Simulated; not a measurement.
# O3PbTi, a composed functional: a self-consistent calculation at fixed positions

Program: an electronic-structure code (development build), plane waves with its own PAW datasets. The cell is strained, with displaced atoms. It was generated, and needn't be a real material.

## Input

Lengths are in Å, energies in eV and positions fractional. Keys for the starting density, mixing and convergence are left out.

```yaml
crystal:
  lattice:
    - [3.99182357, -0.00259805, -3.814e-05]
    - [-0.00259805, 3.99375786, -0.00350716]
    - [-4.04e-05, -0.0037146, 4.23171538]
  atoms:
    - { symbol: O, position: [0.49579203, 0.98709445, 0.61188374] }
    - { symbol: O, position: [0.00034758, 0.4894561, 0.63036558] }
    - { symbol: O, position: [0.48981208, 0.49865192, 0.14422347] }
    - { symbol: Pb, position: [0.98708371, 0.98628442, 0.01195707] }
    - { symbol: Ti, position: [0.50379266, 0.48572351, 0.53904755], spin: 1.0 }
kpoints:
  mp_grid: { grid: [3, 3, 3], shift: [0, 0, 0] }
magnetization:
  spin_polarized: true
scf:
  occupations: { method: fermi_dirac }
hamiltonian:
  pseudopotentials: { kind: paw }
  xc: { exchange: pbesol, correlation: pbesol, exx: { coeff: 0.167 } }
basis:
  ecutwfc: 420
```

## Result

The hybrid ran on the mesh above. Its free energy and density were then corrected to a 5×5×4 mesh, by adding the change that a PBEsol run showed between the two meshes.

- Free energy: -15952.0560 eV per cell, -3190.4112 eV per atom (its zero depends on the PAW datasets)
- Valence electrons: 44
- k-points at the start of the run: 14
- Spin: collinear, with every site's spin moment under 0.01 μB

Electrons near each atom are the smooth valence density's integral over a sphere (radii in Å: O 0.95, Pb 1.40, Ti 1.40). The spheres may overlap, only waves up to 11 Å⁻¹ are summed, and the values aren't ionic charges.

| Atom | Electrons |
|---|---|
| O 1 | 5.67 |
| O 2 | 5.67 |
| O 3 | 5.75 |
| Pb 4 | 11.76 |
| Ti 5 | 12.07 |

Long-wave Fourier components of the smooth valence density, as the integral over the cell of the density times exp(-iG·r), in electrons:

| h k l | d, Å | Re | Im |
|---|---|---|---|
| 0 0 1 | 4.232 | -3.29 | 4.49 |
| 0 1 0 | 3.994 | -4.32 | 0.07 |
| 1 0 0 | 3.992 | -4.33 | 0.49 |
| 0 1 -1 | 2.907 | 10.7 | 0.24 |
| 1 0 -1 | 2.904 | 11.7 | -1.28 |
| 1 0 1 | 2.904 | 11.4 | 1.96 |
| 0 1 1 | 2.902 | 11.0 | 2.00 |
| 1 -1 0 | 2.825 | 9.38 | -0.03 |
| 1 1 0 | 2.821 | 9.32 | 1.17 |
| 1 -1 1 | 2.351 | 7.58 | -6.66 |
| 1 1 -1 | 2.349 | 6.83 | 8.21 |
| 1 -1 -1 | 2.348 | 7.55 | 7.46 |
| 1 1 1 | 2.346 | 8.06 | -5.85 |
| 0 0 2 | 2.116 | 8.63 | -12.7 |

This state isn't known to be the ground state. A hybrid can settle in a wrong state on a partly filled d or f shell, so these values are doubtful.
